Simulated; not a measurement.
# Y2Ni4, r2SCAN: a self-consistent calculation at fixed positions

Program: an electronic-structure code (development build), plane waves with its own PAW datasets. The cell is a known structure type with other elements put in, at an estimated volume. It was generated, and needn't be a real material.

## Input

Lengths are in Å, energies in eV and positions fractional. Keys for the starting density, mixing and convergence are left out.

```yaml
crystal:
  lattice:
    - [0.0, 3.941363, 3.941363]
    - [3.941363, 0.0, 3.941363]
    - [3.941363, 3.941363, 0.0]
  atoms:
    - { symbol: "Y", position: [0.0, 0.0, 0.0] }
    - { symbol: "Y", position: [0.25, 0.25, 0.25] }
    - { symbol: Ni, position: [0.625, 0.625, 0.625] }
    - { symbol: Ni, position: [0.125, 0.625, 0.625] }
    - { symbol: Ni, position: [0.625, 0.625, 0.125] }
    - { symbol: Ni, position: [0.625, 0.125, 0.625] }
kpoints:
  mp_grid: { grid: [4, 4, 4], shift: [0.0, 0.0, 0.0] }
magnetization:
  spin_polarized: false
scf:
  occupations: { method: fermi_dirac }
  lower_state_search: "off"
hamiltonian:
  pseudopotentials: { kind: paw }
  xc: r2scan
basis:
  ecutwfc: 500
```

## Result

- Free energy: -31100.3140 eV per cell, -5183.3857 eV per atom (its zero depends on the PAW datasets)
- Energy extrapolated to zero smearing: -31100.2362 eV per cell
- Valence electrons: 94
- k-points at the start of the run: 8
- Spin: not polarised

Electrons near each atom are the smooth valence density's integral over a sphere (radii in Å: Y 1.40, Ni 1.38). The spheres may overlap, only waves up to 11 Å⁻¹ are summed, and the values aren't ionic charges.

| Atom | Electrons |
|---|---|
| Y 1 | 8.73 |
| Y 2 | 8.73 |
| Ni 3 | 17.24 |
| Ni 4 | 17.24 |
| Ni 5 | 17.24 |
| Ni 6 | 17.24 |

Long-wave Fourier components of the smooth valence density, as its integral over the cell times exp(-iG·r), in electrons:

| h k l | d, Å | Re | Im |
|---|---|---|---|
| 0 0 1 | 4.551 | -14.9 | 14.9 |
| 0 1 0 | 4.551 | -14.9 | 14.9 |
| 1 0 0 | 4.551 | -14.9 | 14.9 |
| 1 1 1 | 4.551 | -14.9 | -14.9 |
| 0 1 -1 | 2.787 | 9.42 | 0.00 |
| 1 0 -1 | 2.787 | 9.42 | 0.00 |
| 1 1 2 | 2.787 | 9.42 | 0.00 |
| 1 2 1 | 2.787 | 9.42 | 0.00 |
| 1 -1 0 | 2.787 | 9.42 | 0.00 |
| 2 1 1 | 2.787 | 9.42 | 0.00 |
| 0 1 2 | 2.377 | 20.7 | 20.7 |
| 0 2 1 | 2.377 | 20.7 | 20.7 |
| 1 0 2 | 2.377 | 20.7 | 20.7 |
| 1 1 -1 | 2.377 | 20.7 | -20.7 |

This state isn't known to be the ground state.
